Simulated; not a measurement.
# Pd4In2Dy2, r2SCAN: a self-consistent calculation at fixed positions

Program: an electronic-structure code (development build), plane waves with its own PAW datasets. The cell is strained, with displaced atoms. It was generated, and needn't be a real material.

## Input

Lengths are in Å, energies in eV and positions fractional. Keys for the starting density, mixing and convergence are left out.

```yaml
crystal:
  lattice:
    - [-6.837676, 3.305538, 3.442382]
    - [3.403619, 0.008952, 3.402992]
    - [3.436343, 3.364322, -0.023773]
  atoms:
    - { symbol: Pd, position: [0.190132, 0.400493, 0.429251] }
    - { symbol: Pd, position: [0.611223, 0.830177, 0.837526] }
    - { symbol: Pd, position: [0.379476, 0.129002, 0.067248] }
    - { symbol: Pd, position: [0.875519, 0.642175, 0.570959] }
    - { symbol: In, position: [0.015056, 0.039728, 0.961919] }
    - { symbol: In, position: [0.506584, 0.561877, 0.402684] }
    - { symbol: Dy, position: [0.284484, 0.685897, 0.799128] }
    - { symbol: Dy, position: [0.734562, 0.281864, 0.249314] }
kpoints:
  mp_grid: { grid: [3, 5, 5], shift: [0.0, 0.0, 0.5] }
magnetization:
  spin_polarized: false
scf:
  occupations: { method: gaussian, width: 0.1357 }
  lower_state_search: standard
hamiltonian:
  pseudopotentials: { kind: paw }
  xc: r2scan
basis:
  ecutwfc: 500
```

## Result

- Free energy: -60397.3095 eV per cell, -7549.6637 eV per atom (its zero depends on the PAW datasets)
- Energy extrapolated to zero smearing: -60397.1693 eV per cell
- Valence electrons: 138
- k-points at the start of the run: 38
- Spin: not polarised

Electrons near each atom are the smooth valence density's integral over a sphere (radii in Å: Pd 1.40, In 1.40, Dy 1.40). The spheres may overlap, only waves up to 11 Å⁻¹ are summed, and the values aren't ionic charges.

| Atom | Electrons |
|---|---|
| Pd 1 | 17.43 |
| Pd 2 | 17.49 |
| Pd 3 | 17.48 |
| Pd 4 | 17.29 |
| In 5 | 11.45 |
| In 6 | 11.76 |
| Dy 7 | 18.17 |
| Dy 8 | 17.97 |

Long-wave Fourier components of the smooth valence density, as its integral over the cell times exp(-iG·r), in electrons:

| h k l | d, Å | Re | Im |
|---|---|---|---|
| 1 0 0 | 7.824 | -12.8 | -4.82 |
| 1 -1 -1 | 4.115 | 11.9 | -5.20 |
| 0 1 0 | 4.106 | -12.4 | 5.29 |
| 0 0 1 | 4.072 | 0.84 | 2.40 |
| 1 0 -1 | 3.951 | -20.5 | -9.76 |
| 0 1 1 | 3.915 | -3.46 | 1.07 |
| 2 0 0 | 3.912 | -16.6 | 5.50 |
| 1 -1 0 | 3.901 | -0.91 | 8.19 |
| 2 -1 -1 | 3.419 | -7.78 | 10.6 |
| 1 1 0 | 3.419 | -5.63 | -0.83 |
| 1 0 1 | 3.347 | -4.82 | -3.47 |
| 2 0 -1 | 3.155 | 8.55 | -2.12 |
| 1 1 1 | 3.099 | 9.75 | -16.4 |
| 2 -1 0 | 3.089 | 18.5 | -9.97 |

This state isn't known to be the ground state.
